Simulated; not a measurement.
# Au4Mg8, a composed functional: a self-consistent calculation at fixed positions

Program: an electronic-structure code (development build), plane waves with its own PAW datasets. The cell is a known structure type with other elements put in, then strained and with its atoms displaced. It was generated, and needn't be a real material.

## Input

Lengths are in Å, energies in eV and positions fractional. Keys for the starting density, mixing and convergence are left out.

```yaml
crystal:
  lattice:
    - [-4.674205, 2.73674, 0.002871]
    - [-0.001789, 2.743585, 9.441172]
    - [4.672984, 2.734643, 0.0017]
  atoms:
    - { symbol: Au, position: [0.866359, 0.259567, 0.861223] }
    - { symbol: Au, position: [0.14657, 0.741031, 0.151959] }
    - { symbol: Au, position: [0.896236, 0.241008, 0.403473] }
    - { symbol: Au, position: [0.633321, 0.756628, 0.104757] }
    - { symbol: Mg, position: [0.598079, 0.825016, 0.596209] }
    - { symbol: Mg, position: [0.424101, 0.180458, 0.411807] }
    - { symbol: Mg, position: [0.20513, 0.682712, 0.671778] }
    - { symbol: Mg, position: [0.352293, 0.322588, 0.838646] }
    - { symbol: Mg, position: [0.827041, 0.005665, 0.13455] }
    - { symbol: Mg, position: [0.158551, 0.003797, 0.844069] }
    - { symbol: Mg, position: [0.894653, 0.502163, 0.080687] }
    - { symbol: Mg, position: [0.58335, 0.496322, 0.395874] }
kpoints:
  mp_grid: { grid: [4, 2, 4], shift: [0.0, 0.0, 0.0] }
magnetization:
  spin_polarized: false
scf:
  occupations: { method: gaussian, width: 0.0172 }
  lower_state_search: "off"
hamiltonian:
  pseudopotentials: { kind: paw }
  xc: { exchange: slater, correlation: pbe }
basis:
  ecutwfc: 420
```

## Result

- Free energy: -66208.2186 eV per cell, -5517.3516 eV per atom (its zero depends on the PAW datasets)
- Energy extrapolated to zero smearing: -66208.2181 eV per cell
- Valence electrons: 156
- k-points at the start of the run: 20
- Spin: not polarised

Electrons near each atom are the smooth valence density's integral over a sphere (radii in Å: Au 1.40, Mg 1.40). The spheres may overlap, only waves up to 11 Å⁻¹ are summed, and the values aren't ionic charges.

| Atom | Electrons |
|---|---|
| Au 1 | 18.00 |
| Au 2 | 17.97 |
| Au 3 | 17.99 |
| Au 4 | 17.99 |
| Mg 5 | 9.00 |
| Mg 6 | 9.00 |
| Mg 7 | 9.04 |
| Mg 8 | 9.00 |
| Mg 9 | 8.95 |
| Mg 10 | 8.97 |
| Mg 11 | 8.96 |
| Mg 12 | 8.97 |

Long-wave Fourier components of the smooth valence density, as its integral over the cell times exp(-iG·r), in electrons:

| h k l | d, Å | Re | Im |
|---|---|---|---|
| 0 1 0 | 9.439 | -0.08 | -0.65 |
| 0 2 0 | 4.719 | -49.2 | -0.48 |
| 1 0 -1 | 4.674 | 0.66 | 3.93 |
| 1 1 0 | 4.583 | 18.3 | -17.2 |
| 0 1 1 | 4.581 | 17.9 | 19.4 |
| 1 0 0 | 4.580 | 12.2 | 15.8 |
| 0 0 1 | 4.579 | 15.6 | -12.5 |
| 1 1 -1 | 4.189 | -7.45 | -0.79 |
| 1 -1 -1 | 4.188 | 4.25 | -1.35 |
| 1 2 0 | 3.780 | -11.6 | -8.33 |
| 0 2 1 | 3.779 | -7.86 | 7.74 |
| 1 -1 0 | 3.774 | -10.5 | 13.2 |
| 0 1 -1 | 3.774 | -12.7 | 11.7 |
| 1 2 -1 | 3.321 | 1.07 | -1.89 |

This state isn't known to be the ground state.
